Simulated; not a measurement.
# Fe4Cl4O4, r2SCAN: a self-consistent calculation at fixed positions

Program: an electronic-structure code (development build), plane waves with its own PAW datasets. The cell matches entry 1010645 of the Crystallography Open Database, at 0.980 times its volume per atom.

## Input

Lengths are in Å, energies in eV and positions fractional. Keys for the starting density, mixing and convergence are left out.

```yaml
crystal:
  lattice:
    - [3.72442241, 7.59782171, 0.0]
    - [3.72442241, -7.59782171, 0.0]
    - [0.0, 0.0, 3.27749172]
  atoms:
    - { symbol: Fe, position: [0.0485, 0.9515, 0.5], spin: 4.0 }
    - { symbol: Fe, position: [0.5485, 0.4515, 0.5], spin: 4.0 }
    - { symbol: Fe, position: [0.2015, 0.2985, 0.0], spin: 4.0 }
    - { symbol: Fe, position: [0.7015, 0.7985, 0.0], spin: 4.0 }
    - { symbol: Cl, position: [0.1525, 0.8475, 0.0], spin: 0.0 }
    - { symbol: Cl, position: [0.6525, 0.3475, 0.0], spin: 0.0 }
    - { symbol: Cl, position: [0.0975, 0.4025, 0.5], spin: 0.0 }
    - { symbol: Cl, position: [0.5975, 0.9025, 0.5], spin: 0.0 }
    - { symbol: O, position: [0.4585, 0.5415, 0.0], spin: 0.0 }
    - { symbol: O, position: [0.9585, 0.0415, 0.0], spin: 0.0 }
    - { symbol: O, position: [0.2915, 0.2085, 0.5], spin: 0.0 }
    - { symbol: O, position: [0.7915, 0.7085, 0.5], spin: 0.0 }
kpoints:
  mp_grid: { grid: [3, 3, 6], shift: [0.5, 0.5, 0.5] }
magnetization:
  spin_polarized: true
scf:
  occupations: { method: gaussian, width: 0.1815 }
hamiltonian:
  pseudopotentials: { kind: paw }
  xc: r2scan
basis:
  ecutwfc: 500
```

## Result

- Free energy: -24556.4672 eV per cell, -2046.3723 eV per atom (its zero depends on the PAW datasets)
- Energy extrapolated to zero smearing: -24556.4672 eV per cell
- Valence electrons: 116
- k-points at the start of the run: 27 (the crystal's symmetry wasn't imposed)
- Spin: collinear
- Total spin moment of the cell: about 0.0 μB

Electrons near each atom are the smooth valence density's integral over a sphere (radii in Å: Fe 1.40, Cl 1.28, O 0.95). The spheres may overlap, only waves up to 11 Å⁻¹ are summed, and the values aren't ionic charges. The spin moments are the program's own, from other spheres that don't overlap.

| Atom | Electrons | Spin moment, μB |
|---|---|---|
| Fe 1 | 16.11 | 3.64 |
| Fe 2 | 16.11 | -3.64 |
| Fe 3 | 16.11 | -3.64 |
| Fe 4 | 16.11 | 3.64 |
| Cl 5 | 6.32 | 0.21 |
| Cl 6 | 6.32 | -0.21 |
| Cl 7 | 6.32 | -0.21 |
| Cl 8 | 6.32 | 0.21 |
| O 9 | 5.81 | -0.17 |
| O 10 | 5.81 | 0.17 |
| O 11 | 5.81 | -0.17 |
| O 12 | 5.81 | 0.17 |

Long-wave Fourier components of the smooth valence density, as its integral over the cell times exp(-iG·r), in electrons:

| h k l | d, Å | Re | Im |
|---|---|---|---|
| 1 -1 0 | 7.598 | 60.1 | 0.00 |
| 2 -2 0 | 3.799 | 13.1 | 0.00 |
| 0 2 0 | 3.344 | 0.00 | 32.5 |
| 2 0 0 | 3.344 | 0.00 | -32.5 |
| 1 -1 1 | 3.009 | 0.00 | 21.2 |
| 1 -1 -1 | 3.009 | 0.00 | 21.2 |
| 1 -3 0 | 2.659 | 0.00 | -17.9 |
| 3 -1 0 | 2.659 | 0.00 | -17.9 |
| 3 -3 0 | 2.533 | -1.30 | 0.00 |
| 2 -2 1 | 2.482 | 0.00 | 57.2 |
| 2 -2 -1 | 2.482 | 0.00 | 57.2 |
| 1 1 1 | 2.461 | -14.2 | 0.00 |
| 1 1 -1 | 2.461 | -14.2 | 0.00 |
| 0 2 1 | 2.341 | -21.4 | 0.00 |

This state isn't known to be the ground state.
